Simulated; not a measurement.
# Y2As2, PBE: a self-consistent calculation at fixed positions

Program: an electronic-structure code (development build), plane waves with its own PAW datasets. The cell is strained, with displaced atoms. It was generated, and needn't be a real material.

## Input

Lengths are in Å, energies in eV and positions fractional. Keys for the starting density, mixing and convergence are left out.

```yaml
crystal:
  lattice:
    - [-2.722924, 5.837356, 2.88929]
    - [2.811536, 0.075727, 2.826449]
    - [2.835569, 2.949154, 0.051694]
  atoms:
    - { symbol: "Y", position: [0.005233, 0.012589, 0.988184] }
    - { symbol: "Y", position: [0.496542, 0.515971, 0.036644] }
    - { symbol: As, position: [0.258006, 0.691889, 0.542854] }
    - { symbol: As, position: [0.788158, 0.206459, 0.529876] }
kpoints:
  mp_grid: { grid: [3, 5, 6], shift: [0.5, 0.0, 0.0] }
magnetization:
  spin_polarized: false
scf:
  occupations: { method: fermi_dirac }
  lower_state_search: "off"
hamiltonian:
  pseudopotentials: { kind: paw }
  xc: pbe
basis:
  ecutwfc: 420
```

## Result

- Free energy: -17415.0007 eV per cell, -4353.7502 eV per atom (its zero depends on the PAW datasets)
- Energy extrapolated to zero smearing: -17414.9962 eV per cell
- Valence electrons: 52
- k-points at the start of the run: 46
- Spin: not polarised

Electrons near each atom are the smooth valence density's integral over a sphere (radii in Å: Y 1.40, As 1.40). The spheres may overlap, only waves up to 11 Å⁻¹ are summed, and the values aren't ionic charges.

| Atom | Electrons |
|---|---|
| Y 1 | 9.06 |
| Y 2 | 8.94 |
| As 3 | 14.40 |
| As 4 | 14.34 |

Long-wave Fourier components of the smooth valence density, as its integral over the cell times exp(-iG·r), in electrons:

| h k l | d, Å | Re | Im |
|---|---|---|---|
| 1 0 0 | 6.559 | 2.59 | -0.86 |
| 1 0 1 | 3.482 | -0.97 | 1.99 |
| 0 1 1 | 3.428 | 0.49 | 1.94 |
| 0 1 0 | 3.377 | -0.92 | -0.18 |
| 1 1 1 | 3.348 | -10.1 | -0.86 |
| 2 0 0 | 3.279 | -8.66 | 5.93 |
| 0 0 1 | 3.269 | -9.49 | 3.98 |
| 1 -1 0 | 3.233 | -7.64 | 10.5 |
| 2 0 1 | 2.913 | 27.1 | -10.7 |
| 1 1 0 | 2.815 | 28.6 | 2.44 |
| 1 -1 -1 | 2.801 | 28.0 | -3.03 |
| 2 1 1 | 2.674 | -3.34 | 1.70 |
| 2 -1 0 | 2.581 | -2.06 | 0.92 |
| 1 0 -1 | 2.571 | -2.28 | -1.76 |

This state isn't known to be the ground state.
